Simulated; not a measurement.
# Sn4Ga2Nb10, PBE: a self-consistent calculation at fixed positions

Program: an electronic-structure code (development build), plane waves with its own PAW datasets. The cell is strained, with displaced atoms. It was generated, and needn't be a real material.

## Input

Lengths are in Å, energies in eV and positions fractional. Keys for the starting density, mixing and convergence are left out.

```yaml
crystal:
  lattice:
    - [7.2e-05, 0.001479, 5.210609]
    - [5.339093, -5.318214, 2.603866]
    - [5.332424, 5.311616, -2.603719]
  atoms:
    - { symbol: Sn, position: [0.647785, 0.514158, 0.843661] }
    - { symbol: Sn, position: [0.155116, 0.164427, 0.503775] }
    - { symbol: Sn, position: [0.339184, 0.497604, 0.168299] }
    - { symbol: Sn, position: [0.817415, 0.857484, 0.495023] }
    - { symbol: Ga, position: [0.281978, 0.011249, 0.003995] }
    - { symbol: Ga, position: [0.729299, 0.989598, 0.982778] }
    - { symbol: Nb, position: [0.738425, 0.502713, 0.489156] }
    - { symbol: Nb, position: [0.240535, 0.518366, 0.49499] }
    - { symbol: Nb, position: [0.228342, 0.839582, 0.309859] }
    - { symbol: Nb, position: [0.082399, 0.704298, 0.851636] }
    - { symbol: Nb, position: [0.763178, 0.148971, 0.713733] }
    - { symbol: Nb, position: [0.93562, 0.301539, 0.143769] }
    - { symbol: Nb, position: [0.291795, 0.306998, 0.845873] }
    - { symbol: Nb, position: [0.427003, 0.852875, 0.716834] }
    - { symbol: Nb, position: [0.728013, 0.691347, 0.143357] }
    - { symbol: Nb, position: [0.545242, 0.162186, 0.285744] }
kpoints:
  mp_grid: { grid: [4, 3, 3], shift: [0.5, 0.0, 0.5] }
magnetization:
  spin_polarized: false
scf:
  occupations: { method: fermi_dirac }
  lower_state_search: "off"
hamiltonian:
  pseudopotentials: { kind: paw }
  xc: pbe
basis:
  ecutwfc: 420
```

## Result

- Free energy: -77188.1955 eV per cell, -4824.2622 eV per atom (its zero depends on the PAW datasets)
- Energy extrapolated to zero smearing: -77188.0219 eV per cell
- Valence electrons: 212
- k-points at the start of the run: 18
- Spin: not polarised

Electrons near each atom are the smooth valence density's integral over a sphere (radii in Å: Sn 1.40, Ga 1.40, Nb 1.40). The spheres may overlap, only waves up to 11 Å⁻¹ are summed, and the values aren't ionic charges.

| Atom | Electrons |
|---|---|
| Sn 1 | 12.73 |
| Sn 2 | 12.58 |
| Sn 3 | 12.76 |
| Sn 4 | 12.62 |
| Ga 5 | 12.45 |
| Ga 6 | 12.48 |
| Nb 7 | 11.50 |
| Nb 8 | 11.51 |
| Nb 9 | 11.27 |
| Nb 10 | 11.29 |
| Nb 11 | 11.29 |
| Nb 12 | 11.30 |
| Nb 13 | 11.32 |
| Nb 14 | 11.39 |
| Nb 15 | 11.34 |
| Nb 16 | 11.37 |

Long-wave Fourier components of the smooth valence density, as its integral over the cell times exp(-iG·r), in electrons:

| h k l | d, Å | Re | Im |
|---|---|---|---|
| 0 1 0 | 7.536 | 1.13 | 1.35 |
| 0 0 1 | 7.527 | 4.98 | 0.48 |
| 0 1 1 | 5.336 | 3.11 | 3.43 |
| 0 1 -1 | 5.316 | 5.30 | -5.03 |
| 1 1 0 | 4.682 | -2.85 | 1.71 |
| 1 0 -1 | 4.682 | -3.79 | 2.92 |
| 1 0 0 | 4.680 | -7.95 | -1.76 |
| 1 1 -1 | 4.678 | -3.57 | -1.75 |
| 0 2 0 | 3.768 | 10.6 | -2.34 |
| 0 0 2 | 3.764 | 9.00 | 6.04 |
| 1 -1 -1 | 3.519 | -3.98 | -1.21 |
| 1 2 0 | 3.518 | -12.8 | 3.76 |
| 1 1 1 | 3.517 | -1.23 | 1.15 |
| 1 0 -2 | 3.517 | 9.15 | 5.59 |

This state isn't known to be the ground state.
